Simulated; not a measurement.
# Pd2USi2, PBE +U: a self-consistent calculation at fixed positions

Program: an electronic-structure code (development build), plane waves with its own PAW datasets. The cell matches entry 1538715 of the Crystallography Open Database, at 1.026 times its volume per atom.

## Input

Lengths are in Å, energies in eV and positions fractional. Keys for the starting density, mixing and convergence are left out.

```yaml
crystal:
  lattice:
    - [-2.06212694, 2.06212694, 5.06882805]
    - [2.06212694, -2.06212694, 5.06882805]
    - [2.06212694, 2.06212694, -5.06882805]
  atoms:
    - { symbol: Pd, position: [0.75, 0.25, 0.5], spin: 1.0 }
    - { symbol: Pd, position: [0.25, 0.75, 0.5], spin: 1.0 }
    - { symbol: U, position: [0.0, 0.0, 0.0], spin: 2.0 }
    - { symbol: Si, position: [0.375, 0.375, 0.0], spin: 0.0 }
    - { symbol: Si, position: [0.625, 0.625, 0.0], spin: 0.0 }
kpoints:
  mp_grid: { grid: [5, 5, 6], shift: [0.5, 0.5, 0.0] }
magnetization:
  spin_polarized: true
scf:
  occupations: { method: fermi_dirac, width: 0.1196 }
hamiltonian:
  pseudopotentials: { kind: paw }
  xc: pbe
  hubbard:
    projectors: all-electron-ortho-atomic
    sites:
      - { species: Pd, l: d, u_eff: 2.39 }
      - { species: U, l: f, u_eff: 4.01 }
basis:
  ecutwfc: 420
```

## Result

- Free energy: -29307.9012 eV per cell, -5861.5802 eV per atom (its zero depends on the PAW datasets)
- Energy extrapolated to zero smearing: -29307.8349 eV per cell
- Valence electrons: 58
- k-points at the start of the run: 76 (the crystal's symmetry wasn't imposed)
- Spin: collinear
- Total spin moment of the cell: about 2.9 μB

Electrons near each atom are the smooth valence density's integral over a sphere (radii in Å: Pd 1.40, U 1.40, Si 1.40). The spheres may overlap, only waves up to 11 Å⁻¹ are summed, and the values aren't ionic charges. The spin moments are the program's own, from other spheres that don't overlap.

| Atom | Electrons | Spin moment, μB |
|---|---|---|
| Pd 1 | 17.70 | -0.01 |
| Pd 2 | 17.70 | -0.01 |
| U 3 | 10.87 | 2.66 |
| Si 4 | 3.72 | -0.01 |
| Si 5 | 3.72 | -0.01 |

Long-wave Fourier components of the smooth valence density, as the integral over the cell of the density times exp(-iG·r), in electrons:

| h k l | d, Å | Re | Im |
|---|---|---|---|
| 1 1 -1 | 5.069 | -20.8 | 0.00 |
| 0 1 0 | 3.820 | 5.05 | 0.00 |
| 0 1 -1 | 3.820 | 5.05 | 0.00 |
| 1 0 0 | 3.820 | 5.05 | 0.00 |
| 1 0 -1 | 3.820 | 5.05 | 0.00 |
| 0 0 1 | 2.916 | -15.6 | 0.00 |
| 1 -1 0 | 2.916 | -15.6 | 0.00 |
| 1 2 -2 | 2.614 | 5.23 | 0.00 |
| 1 2 -1 | 2.614 | 5.23 | 0.00 |
| 2 1 -2 | 2.614 | 5.23 | 0.00 |
| 2 1 -1 | 2.614 | 5.23 | 0.00 |
| 2 2 -2 | 2.534 | 22.8 | 0.00 |
| 0 2 -1 | 2.528 | 24.0 | 0.00 |
| 1 1 0 | 2.528 | 24.0 | 0.00 |

This state isn't known to be the ground state. An open f shell has many self-consistent states, and a run often ends in a higher one.
